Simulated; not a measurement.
# Gd5O5Sb, r2SCAN: a self-consistent calculation at fixed positions

Program: an electronic-structure code (development build), plane waves with its own PAW datasets. The cell is a known structure type with other elements put in, at an estimated volume. It was generated, and needn't be a real material.

## Input

Lengths are in Å, energies in eV and positions fractional. Keys for the starting density, mixing and convergence are left out.

```yaml
crystal:
  lattice:
    - [0.0, 4.694862, 0.0]
    - [5.729523, -2.347431, 0.0]
    - [2.226654, 0.0, -6.452053]
  atoms:
    - { symbol: Gd, position: [0.307, 0.614, 0.853] }
    - { symbol: Gd, position: [0.693, 0.386, 0.147] }
    - { symbol: O, position: [0.1426, 0.2852, 0.1736] }
    - { symbol: O, position: [0.8574, 0.7148, 0.8264] }
    - { symbol: Sb, position: [0.0, 0.0, 0.0] }
    - { symbol: O, position: [0.1576, 0.3152, 0.686] }
    - { symbol: O, position: [0.8424, 0.6848, 0.314] }
    - { symbol: Gd, position: [0.0, 0.0, 0.5] }
    - { symbol: Gd, position: [0.286, 0.572, 0.346] }
    - { symbol: Gd, position: [0.714, 0.428, 0.654] }
    - { symbol: O, position: [0.5, 0.0, 0.0] }
kpoints:
  mp_grid: { grid: [4, 4, 3], shift: [0.0, 0.0, 0.5] }
magnetization:
  spin_polarized: false
scf:
  occupations: { method: fermi_dirac }
  lower_state_search: standard
hamiltonian:
  pseudopotentials: { kind: paw }
  xc: r2scan
basis:
  ecutwfc: 500
```

## Result

- Free energy: -56041.7850 eV per cell, -5094.7077 eV per atom (its zero depends on the PAW datasets)
- Energy extrapolated to zero smearing: -56041.5944 eV per cell
- Valence electrons: 135
- k-points at the start of the run: 26 (the crystal's symmetry wasn't imposed)
- Spin: not polarised

Electrons near each atom are the smooth valence density's integral over a sphere (radii in Å: Gd 1.40, O 0.95, Sb 1.40). The spheres may overlap, only waves up to 11 Å⁻¹ are summed, and the values aren't ionic charges.

| Atom | Electrons |
|---|---|
| Gd 1 | 16.15 |
| Gd 2 | 16.15 |
| O 3 | 5.78 |
| O 4 | 5.78 |
| Sb 5 | 13.01 |
| O 6 | 5.75 |
| O 7 | 5.75 |
| Gd 8 | 16.04 |
| Gd 9 | 16.18 |
| Gd 10 | 16.18 |
| O 11 | 5.59 |

Long-wave Fourier components of the smooth valence density, as its integral over the cell times exp(-iG·r), in electrons:

| h k l | d, Å | Re | Im |
|---|---|---|---|
| 0 0 1 | 6.452 | 4.78 | 0.00 |
| 0 1 0 | 5.416 | -23.3 | 0.00 |
| 0 1 1 | 5.035 | 0.12 | 0.00 |
| 1 0 0 | 4.308 | 16.0 | 0.00 |
| 1 -1 0 | 4.308 | 16.0 | 0.00 |
| 1 0 1 | 3.819 | -9.14 | 0.01 |
| 1 -1 -1 | 3.819 | -9.14 | 0.01 |
| 0 1 -1 | 3.609 | 8.93 | 0.00 |
| 1 0 -1 | 3.385 | -7.43 | 0.00 |
| 1 -1 1 | 3.385 | -7.43 | 0.00 |
| 0 1 2 | 3.282 | 4.12 | 0.00 |
| 0 0 2 | 3.226 | -0.50 | 0.00 |
| 1 1 1 | 2.910 | 0.56 | -0.01 |
| 1 -2 -1 | 2.910 | 0.56 | -0.01 |

This state isn't known to be the ground state.
